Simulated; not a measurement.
# KF3CoPd3Sn, r2SCAN: a self-consistent calculation at fixed positions

Program: an electronic-structure code (development build), plane waves with its own PAW datasets. The cell is a stack of two films. It was generated, and needn't be a real material.

## Input

Lengths are in Å, energies in eV and positions fractional. Keys for the starting density, mixing and convergence are left out.

```yaml
crystal:
  lattice:
    - [4.051962, -0.078025, -0.036893]
    - [0.078025, -3.779605, -0.020662]
    - [-0.082404, 0.04615, 9.267892]
  atoms:
    - { symbol: K, position: [0.396268, 0.60798, 0.363205] }
    - { symbol: F, position: [0.429777, 0.117239, 0.109084] }
    - { symbol: F, position: [0.928796, 0.183373, 0.345391] }
    - { symbol: F, position: [0.944574, 0.625043, 0.115471] }
    - { symbol: Co, position: [0.951922, 0.118942, 0.117863], spin: 3.0 }
    - { symbol: Pd, position: [0.307588, 0.879298, 0.832281], spin: 1.0 }
    - { symbol: Pd, position: [0.274328, 0.400349, 0.632442], spin: 1.0 }
    - { symbol: Pd, position: [0.781813, 0.860269, 0.618812], spin: 1.0 }
    - { symbol: Sn, position: [0.759154, 0.400102, 0.841627] }
kpoints:
  mp_grid: { grid: [5, 5, 2], shift: [0.0, 0.0, 0.0] }
magnetization:
  spin_polarized: true
scf:
  occupations: { method: gaussian, width: 0.0358 }
hamiltonian:
  pseudopotentials: { kind: paw }
  xc: r2scan
basis:
  ecutwfc: 500
```

## Result

- Free energy: -36101.1082 eV per cell, -4011.2342 eV per atom (its zero depends on the PAW datasets)
- Energy extrapolated to zero smearing: -36101.1079 eV per cell
- Valence electrons: 115
- k-points at the start of the run: 26
- Spin: collinear
- Total spin moment of the cell: about 2.9 μB

Electrons near each atom are the smooth valence density's integral over a sphere (radii in Å: K 1.40, F 0.96, Co 1.39, Pd 1.40, Sn 1.40). The spheres may overlap, only waves up to 11 Å⁻¹ are summed, and the values aren't ionic charges. The spin moments are the program's own, from other spheres that don't overlap.

| Atom | Electrons | Spin moment, μB |
|---|---|---|
| K 1 | 7.91 | 0.00 |
| F 2 | 6.74 | 0.08 |
| F 3 | 6.71 | 0.04 |
| F 4 | 6.80 | 0.08 |
| Co 5 | 16.71 | 2.46 |
| Pd 6 | 17.43 | 0.01 |
| Pd 7 | 17.42 | 0.01 |
| Pd 8 | 17.32 | 0.01 |
| Sn 9 | 12.34 | 0.00 |

Long-wave Fourier components of the smooth valence density, as its integral over the cell times exp(-iG·r), in electrons:

| h k l | d, Å | Re | Im |
|---|---|---|---|
| 0 0 1 | 9.266 | 4.58 | 18.3 |
| 0 0 2 | 4.633 | -12.3 | -21.5 |
| 1 0 0 | 4.049 | 10.4 | -0.75 |
| 0 1 0 | 3.777 | 7.71 | -4.68 |
| 1 0 -1 | 3.735 | 1.22 | 15.1 |
| 1 0 1 | 3.686 | 12.7 | -11.7 |
| 0 1 -1 | 3.510 | 22.7 | -1.34 |
| 0 1 1 | 3.486 | -1.44 | -12.0 |
| 0 0 3 | 3.089 | -6.58 | -6.04 |
| 1 0 -2 | 3.076 | -4.17 | 19.2 |
| 1 0 2 | 3.022 | 7.70 | -11.1 |
| 0 1 -2 | 2.942 | 7.53 | 7.08 |
| 0 1 2 | 2.913 | -6.07 | -8.10 |
| 1 1 0 | 2.818 | 6.24 | -3.18 |

This state isn't known to be the ground state.
